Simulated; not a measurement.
# Li2Mn4O8, a composed functional: a self-consistent calculation at fixed positions

Program: an electronic-structure code (development build), plane waves with its own PAW datasets. The cell matches entry 1514021 of the Crystallography Open Database, at 0.980 times its volume per atom.

## Input

Lengths are in Å, energies in eV and positions fractional. Keys for the starting density, mixing and convergence are left out.

```yaml
crystal:
  lattice:
    - [0.0, 4.09466999, 4.09466999]
    - [4.09466999, 0.0, 4.09466999]
    - [4.09466999, 4.09466999, 0.0]
  atoms:
    - { symbol: Li, position: [0.125, 0.125, 0.125] }
    - { symbol: Li, position: [0.875, 0.875, 0.875] }
    - { symbol: Mn, position: [0.5, 0.5, 0.5] }
    - { symbol: Mn, position: [0.0, 0.5, 0.5] }
    - { symbol: Mn, position: [0.5, 0.5, 0.0] }
    - { symbol: Mn, position: [0.5, 0.0, 0.5] }
    - { symbol: O, position: [0.26341, 0.26341, 0.26341] }
    - { symbol: O, position: [0.29023, 0.73659, 0.73659] }
    - { symbol: O, position: [0.26341, 0.26341, 0.70977] }
    - { symbol: O, position: [0.73659, 0.29023, 0.73659] }
    - { symbol: O, position: [0.70977, 0.26341, 0.26341] }
    - { symbol: O, position: [0.73659, 0.73659, 0.73659] }
    - { symbol: O, position: [0.26341, 0.70977, 0.26341] }
    - { symbol: O, position: [0.73659, 0.73659, 0.29023] }
kpoints:
  mp_grid: { grid: [4, 4, 4], shift: [0.0, 0.0, 0.0] }
magnetization:
  spin_polarized: false
scf:
  occupations: { method: fermi_dirac }
  lower_state_search: "off"
hamiltonian:
  pseudopotentials: { kind: paw }
  xc: { exchange: { pbe: 0.21, slater: 0.79 }, correlation: pbe }
basis:
  ecutwfc: 420
```

## Result

- Free energy: -20145.1868 eV per cell, -1438.9419 eV per atom (its zero depends on the PAW datasets)
- Energy extrapolated to zero smearing: -20144.7539 eV per cell
- Valence electrons: 114
- k-points at the start of the run: 8
- Spin: not polarised

Electrons near each atom are the smooth valence density's integral over a sphere (radii in Å: Li 1.40, Mn 1.40, O 0.95). The spheres may overlap, only waves up to 11 Å⁻¹ are summed, and the values aren't ionic charges.

| Atom | Electrons |
|---|---|
| Li 1 | 3.56 |
| Li 2 | 3.56 |
| Mn 3 | 15.65 |
| Mn 4 | 15.65 |
| Mn 5 | 15.65 |
| Mn 6 | 15.65 |
| O 7 | 5.64 |
| O 8 | 5.64 |
| O 9 | 5.64 |
| O 10 | 5.64 |
| O 11 | 5.64 |
| O 12 | 5.64 |
| O 13 | 5.64 |
| O 14 | 5.64 |

Long-wave Fourier components of the smooth valence density, as its integral over the cell times exp(-iG·r), in electrons:

| h k l | d, Å | Re | Im |
|---|---|---|---|
| 0 0 1 | 4.728 | -27.1 | 0.00 |
| 0 1 0 | 4.728 | -27.1 | 0.00 |
| 1 0 0 | 4.728 | -27.1 | 0.00 |
| 1 1 1 | 4.728 | 27.1 | 0.00 |
| 0 1 -1 | 2.895 | 4.64 | 0.00 |
| 1 0 -1 | 2.895 | 4.64 | 0.00 |
| 1 1 2 | 2.895 | -4.64 | 0.00 |
| 1 -1 0 | 2.895 | 4.64 | 0.00 |
| 1 2 1 | 2.895 | -4.64 | 0.00 |
| 2 1 1 | 2.895 | -4.64 | 0.00 |
| 0 1 2 | 2.469 | -19.1 | 0.00 |
| 0 2 1 | 2.469 | -19.1 | 0.00 |
| 1 0 2 | 2.469 | -19.1 | 0.00 |
| 1 1 -1 | 2.469 | 19.1 | 0.00 |

This state isn't known to be the ground state.
